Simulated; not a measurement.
# F6K2Ir, a composed functional +U: a self-consistent calculation at fixed positions

Program: an electronic-structure code (development build), plane waves with its own PAW datasets. The cell is strained, with displaced atoms. It was generated, and needn't be a real material.

## Input

Lengths are in Å, energies in eV and positions fractional. Keys for the starting density, mixing and convergence are left out.

```yaml
crystal:
  lattice:
    - [5.796074, 0.016746, 0.008323]
    - [-2.883534, 5.124534, 0.01191]
    - [0.006687, 0.014909, 4.750108]
  atoms:
    - { symbol: F, position: [0.163196, 0.835983, 0.22578] }
    - { symbol: F, position: [0.170989, 0.33485, 0.217069] }
    - { symbol: F, position: [0.667954, 0.850731, 0.224239] }
    - { symbol: F, position: [0.843244, 0.154735, 0.781573] }
    - { symbol: F, position: [0.326741, 0.169934, 0.763999] }
    - { symbol: F, position: [0.833753, 0.671853, 0.779176] }
    - { symbol: K, position: [0.329629, 0.657685, 0.71008] }
    - { symbol: K, position: [0.667855, 0.3311, 0.291742] }
    - { symbol: Ir, position: [0.005997, 0.003738, 0.008151] }
kpoints:
  mp_grid: { grid: [4, 4, 4], shift: [0.0, 0.5, 0.5] }
magnetization:
  spin_polarized: false
scf:
  occupations: { method: fermi_dirac }
  lower_state_search: "off"
hamiltonian:
  pseudopotentials: { kind: paw }
  xc: { exchange: r2scan, correlation: pbesol }
  hubbard:
    projectors: all-electron-ortho-atomic
    sites: [{ species: Ir, l: d, u_eff: 1.31 }]
basis:
  ecutwfc: 500
```

## Result

- Free energy: -19924.6597 eV per cell, -2213.8511 eV per atom (its zero depends on the PAW datasets)
- Energy extrapolated to zero smearing: -19924.5434 eV per cell
- Valence electrons: 77
- k-points at the start of the run: 32
- Spin: not polarised

Electrons near each atom are the smooth valence density's integral over a sphere (radii in Å: F 0.96, K 1.40, Ir 1.40). The spheres may overlap, only waves up to 11 Å⁻¹ are summed, and the values aren't ionic charges.

| Atom | Electrons |
|---|---|
| F 1 | 6.75 |
| F 2 | 6.74 |
| F 3 | 6.73 |
| F 4 | 6.76 |
| F 5 | 6.73 |
| F 6 | 6.72 |
| K 7 | 7.80 |
| K 8 | 7.80 |
| Ir 9 | 16.29 |

Eigenvalues of the Hubbard occupation matrices (for one spin):

- Ir 9 5d: 0.35 0.35 0.82 0.88 0.97

Long-wave Fourier components of the smooth valence density, as the integral over the cell of the density times exp(-iG·r), in electrons:

| h k l | d, Å | Re | Im |
|---|---|---|---|
| 0 1 0 | 5.133 | 13.9 | -0.67 |
| 1 0 0 | 5.059 | 13.8 | -0.90 |
| 1 -1 0 | 5.035 | 14.2 | 0.82 |
| 0 0 1 | 4.750 | 16.0 | -0.60 |
| 0 1 1 | 3.497 | 13.2 | -1.20 |
| 0 1 -1 | 3.475 | 13.1 | 0.94 |
| 1 0 1 | 3.473 | 13.8 | -0.03 |
| 1 -1 -1 | 3.456 | 13.2 | -0.47 |
| 1 -1 1 | 3.454 | 13.3 | 1.87 |
| 1 0 -1 | 3.454 | 13.7 | -0.01 |
| 1 1 0 | 2.954 | 8.57 | 0.86 |
| 1 -2 0 | 2.939 | 8.53 | 1.60 |
| 2 -1 0 | 2.898 | 8.54 | -1.10 |
| 0 2 0 | 2.566 | -9.25 | -0.15 |

This state isn't known to be the ground state.
